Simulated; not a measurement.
# Li4O6C2, r2SCAN: a self-consistent calculation at fixed positions

Program: an electronic-structure code (development build), plane waves with its own PAW datasets. The cell is strained, with displaced atoms. It was generated, and needn't be a real material.

## Input

Lengths are in Å, energies in eV and positions fractional. Keys for the starting density, mixing and convergence are left out.

```yaml
crystal:
  lattice:
    - [4.244642, 2.506515, 0.047506]
    - [4.212966, -2.453362, -0.069969]
    - [2.611131, -0.116451, -5.79564]
  atoms:
    - { symbol: Li, position: [0.6681, 0.754647, 0.16143] }
    - { symbol: Li, position: [0.234907, 0.371957, 0.329867] }
    - { symbol: Li, position: [0.343116, 0.230941, 0.832719] }
    - { symbol: Li, position: [0.736937, 0.668928, 0.668096] }
    - { symbol: O, position: [0.092369, 0.217522, 0.672742] }
    - { symbol: O, position: [0.786596, 0.919414, 0.836373] }
    - { symbol: O, position: [0.901179, 0.810557, 0.316523] }
    - { symbol: O, position: [0.188871, 0.094158, 0.196365] }
    - { symbol: C, position: [0.058881, 0.924759, 0.748217] }
    - { symbol: C, position: [0.953987, 0.050885, 0.259639] }
    - { symbol: O, position: [0.316742, 0.68581, 0.735778] }
    - { symbol: O, position: [0.69122, 0.305028, 0.260067] }
kpoints:
  mp_grid: { grid: [4, 5, 3], shift: [0.5, 0.0, 0.0] }
magnetization:
  spin_polarized: false
scf:
  occupations: { method: cold, width: 0.058 }
  lower_state_search: "off"
hamiltonian:
  pseudopotentials: { kind: paw }
  xc: r2scan
basis:
  ecutwfc: 500
```

## Result

- Free energy: -4742.5184 eV per cell, -395.2099 eV per atom (its zero depends on the PAW datasets)
- Energy extrapolated to zero smearing: -4742.5184 eV per cell
- Valence electrons: 56
- k-points at the start of the run: 30
- Spin: not polarised

Electrons near each atom are the smooth valence density's integral over a sphere (radii in Å: Li 1.40, O 0.95, C 1.06). The spheres may overlap, only waves up to 11 Å⁻¹ are summed, and the values aren't ionic charges.

| Atom | Electrons |
|---|---|
| Li 1 | 3.54 |
| Li 2 | 3.44 |
| Li 3 | 3.47 |
| Li 4 | 3.30 |
| O 5 | 5.89 |
| O 6 | 6.03 |
| O 7 | 6.15 |
| O 8 | 6.17 |
| C 9 | 5.80 |
| C 10 | 6.72 |
| O 11 | 6.05 |
| O 12 | 6.03 |

Long-wave Fourier components of the smooth valence density, as its integral over the cell times exp(-iG·r), in electrons:

| h k l | d, Å | Re | Im |
|---|---|---|---|
| 0 0 1 | 5.784 | -1.16 | -0.72 |
| 1 0 0 | 4.227 | 10.5 | 0.47 |
| 0 1 0 | 4.110 | 10.5 | -0.19 |
| 1 1 1 | 4.076 | -0.68 | 0.05 |
| 0 1 1 | 3.856 | -2.81 | -0.26 |
| 1 1 0 | 3.850 | 2.44 | 0.40 |
| 1 0 1 | 3.765 | 3.51 | -0.23 |
| 1 0 -1 | 3.143 | -9.29 | 2.61 |
| 0 1 -1 | 3.002 | 9.29 | 1.26 |
| 1 1 2 | 2.979 | -23.5 | 0.72 |
| 0 0 2 | 2.892 | -27.3 | 0.68 |
| 1 1 -1 | 2.726 | -0.94 | 1.59 |
| 0 1 2 | 2.721 | -8.04 | 2.11 |
| 1 0 2 | 2.627 | -10.2 | 0.93 |

This state isn't known to be the ground state.
